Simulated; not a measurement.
# LuBi2F4Br, PBE0: a self-consistent calculation at fixed positions

Program: an electronic-structure code (development build), plane waves with its own PAW datasets. The cell is a known structure type with other elements put in, then strained and with its atoms displaced. It was generated, and needn't be a real material.

## Input

Lengths are in Å, energies in eV and positions fractional. Keys for the starting density, mixing and convergence are left out.

```yaml
crystal:
  lattice:
    - [3.939485, 0.023292, 0.015171]
    - [0.023292, 3.962495, 0.022385]
    - [0.036023, 0.053154, 9.463344]
  atoms:
    - { symbol: Lu, position: [0.989794, 0.008802, 0.010871] }
    - { symbol: Bi, position: [0.464141, 0.485093, 0.741475] }
    - { symbol: Bi, position: [0.47495, 0.496405, 0.254142] }
    - { symbol: F, position: [0.541114, 0.005242, 0.851062] }
    - { symbol: F, position: [0.99715, 0.448209, 0.858841] }
    - { symbol: F, position: [0.531294, 0.056712, 0.140255] }
    - { symbol: F, position: [0.006873, 0.498637, 0.159643] }
    - { symbol: Br, position: [0.017612, 0.00354, 0.481812] }
kpoints:
  mp_grid: { grid: [3, 3, 1], shift: [0, 0, 0] }
magnetization:
  spin_polarized: false
scf:
  occupations: { method: fermi_dirac, width: 0.0593 }
hamiltonian:
  pseudopotentials: { kind: paw }
  xc: pbe0
basis:
  ecutwfc: 420
```

## Result

The hybrid ran on the mesh above. Its free energy and density were then corrected to a 5×5×2 mesh, by adding the change that a PBE run showed between the two meshes.

- Free energy: -45540.7868 eV per cell, -5692.5984 eV per atom (its zero depends on the PAW datasets)
- Valence electrons: 90
- k-points at the start of the run: 5
- Spin: not polarised

Electrons near each atom are the smooth valence density's integral over a sphere (radii in Å: Lu 1.40, Bi 1.40, F 0.96, Br 1.40). The spheres may overlap, only waves up to 11 Å⁻¹ are summed, and the values aren't ionic charges.

| Atom | Electrons |
|---|---|
| Lu 1 | 22.72 |
| Bi 2 | 12.75 |
| Bi 3 | 12.93 |
| F 4 | 6.80 |
| F 5 | 6.81 |
| F 6 | 6.86 |
| F 7 | 6.85 |
| Br 8 | 5.99 |

Long-wave Fourier components of the smooth valence density, as its integral over the cell times exp(-iG·r), in electrons:

| h k l | d, Å | Re | Im |
|---|---|---|---|
| 0 0 1 | 9.463 | 32.4 | -2.57 |
| 0 0 2 | 4.731 | -3.49 | -1.99 |
| 0 1 0 | 3.962 | 3.61 | -6.53 |
| 1 0 0 | 3.939 | 4.12 | -0.40 |
| 0 1 1 | 3.669 | 16.5 | -3.95 |
| 1 0 1 | 3.647 | 15.4 | 1.36 |
| 0 1 -1 | 3.640 | 15.2 | -2.85 |
| 1 0 -1 | 3.627 | 15.3 | 5.34 |
| 0 0 3 | 3.154 | -4.14 | -3.67 |
| 0 1 2 | 3.054 | 36.4 | -0.45 |
| 1 0 2 | 3.039 | 34.1 | 2.60 |
| 0 1 -2 | 3.021 | 36.3 | 1.82 |
| 1 0 -2 | 3.016 | 34.8 | 3.85 |
| 1 1 0 | 2.810 | 13.5 | 6.04 |

This state isn't known to be the ground state.
